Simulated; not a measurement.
# Nb4Si8Co4, PBE: a self-consistent calculation at fixed positions

Program: an electronic-structure code (development build), plane waves with its own PAW datasets. The cell is a known structure type with other elements put in, at an estimated volume. It was generated, and needn't be a real material.

## Input

Lengths are in Å, energies in eV and positions fractional. Keys for the starting density, mixing and convergence are left out.

```yaml
crystal:
  lattice:
    - [6.804923, 0.0, 0.0]
    - [0.0, 3.513124, 0.0]
    - [0.0, 0.0, 9.229395]
  atoms:
    - { symbol: Nb, position: [0.135, 0.25, 0.13] }
    - { symbol: Nb, position: [0.365, 0.75, 0.63] }
    - { symbol: Nb, position: [0.635, 0.25, 0.37] }
    - { symbol: Nb, position: [0.865, 0.75, 0.87] }
    - { symbol: Si, position: [0.17, 0.25, 0.808] }
    - { symbol: Si, position: [0.33, 0.75, 0.308] }
    - { symbol: Si, position: [0.67, 0.25, 0.692] }
    - { symbol: Si, position: [0.83, 0.75, 0.192] }
    - { symbol: Si, position: [0.242, 0.25, 0.404] }
    - { symbol: Si, position: [0.258, 0.75, 0.904] }
    - { symbol: Si, position: [0.742, 0.25, 0.096] }
    - { symbol: Si, position: [0.758, 0.75, 0.596] }
    - { symbol: Co, position: [0.995, 0.25, 0.62] }
    - { symbol: Co, position: [0.505, 0.75, 0.12] }
    - { symbol: Co, position: [0.495, 0.25, 0.88] }
    - { symbol: Co, position: [0.005, 0.75, 0.38] }
kpoints:
  mp_grid: { grid: [3, 5, 2], shift: [0.5, 0.5, 0.5] }
magnetization:
  spin_polarized: false
scf:
  occupations: { method: gaussian, width: 0.2766 }
  lower_state_search: "off"
hamiltonian:
  pseudopotentials: { kind: paw }
  xc: pbe
basis:
  ecutwfc: 420
```

## Result

- Free energy: -43800.5991 eV per cell, -2737.5374 eV per atom (its zero depends on the PAW datasets)
- Energy extrapolated to zero smearing: -43800.4344 eV per cell
- Valence electrons: 152
- k-points at the start of the run: 6
- Spin: not polarised

Electrons near each atom are the smooth valence density's integral over a sphere (radii in Å: Nb 1.40, Si 1.40, Co 1.39). The spheres may overlap, only waves up to 11 Å⁻¹ are summed, and the values aren't ionic charges.

| Atom | Electrons |
|---|---|
| Nb 1 | 11.32 |
| Nb 2 | 11.32 |
| Nb 3 | 11.32 |
| Nb 4 | 11.32 |
| Si 5 | 4.55 |
| Si 6 | 4.55 |
| Si 7 | 4.55 |
| Si 8 | 4.55 |
| Si 9 | 4.32 |
| Si 10 | 4.32 |
| Si 11 | 4.32 |
| Si 12 | 4.32 |
| Co 13 | 17.11 |
| Co 14 | 17.11 |
| Co 15 | 17.11 |
| Co 16 | 17.11 |

Long-wave Fourier components of the smooth valence density, as its integral over the cell times exp(-iG·r), in electrons:

| h k l | d, Å | Re | Im |
|---|---|---|---|
| 1 0 1 | 5.477 | -24.6 | 0.00 |
| 1 0 -1 | 5.477 | -24.6 | 0.00 |
| 0 0 2 | 4.615 | -2.60 | 0.00 |
| 1 0 2 | 3.819 | -12.3 | 0.00 |
| 1 0 -2 | 3.819 | 12.3 | 0.00 |
| 2 0 0 | 3.402 | 40.6 | 0.00 |
| 0 1 1 | 3.283 | 16.5 | 0.00 |
| 0 1 -1 | 3.283 | -16.5 | 0.00 |
| 2 0 1 | 3.192 | -19.2 | 0.00 |
| 2 0 -1 | 3.192 | 19.2 | 0.00 |
| 1 1 1 | 2.957 | -12.6 | 0.00 |
| 1 1 -1 | 2.957 | -12.6 | 0.00 |
| 1 -1 1 | 2.957 | 12.6 | 0.00 |
| 1 -1 -1 | 2.957 | 12.6 | 0.00 |

This state isn't known to be the ground state.
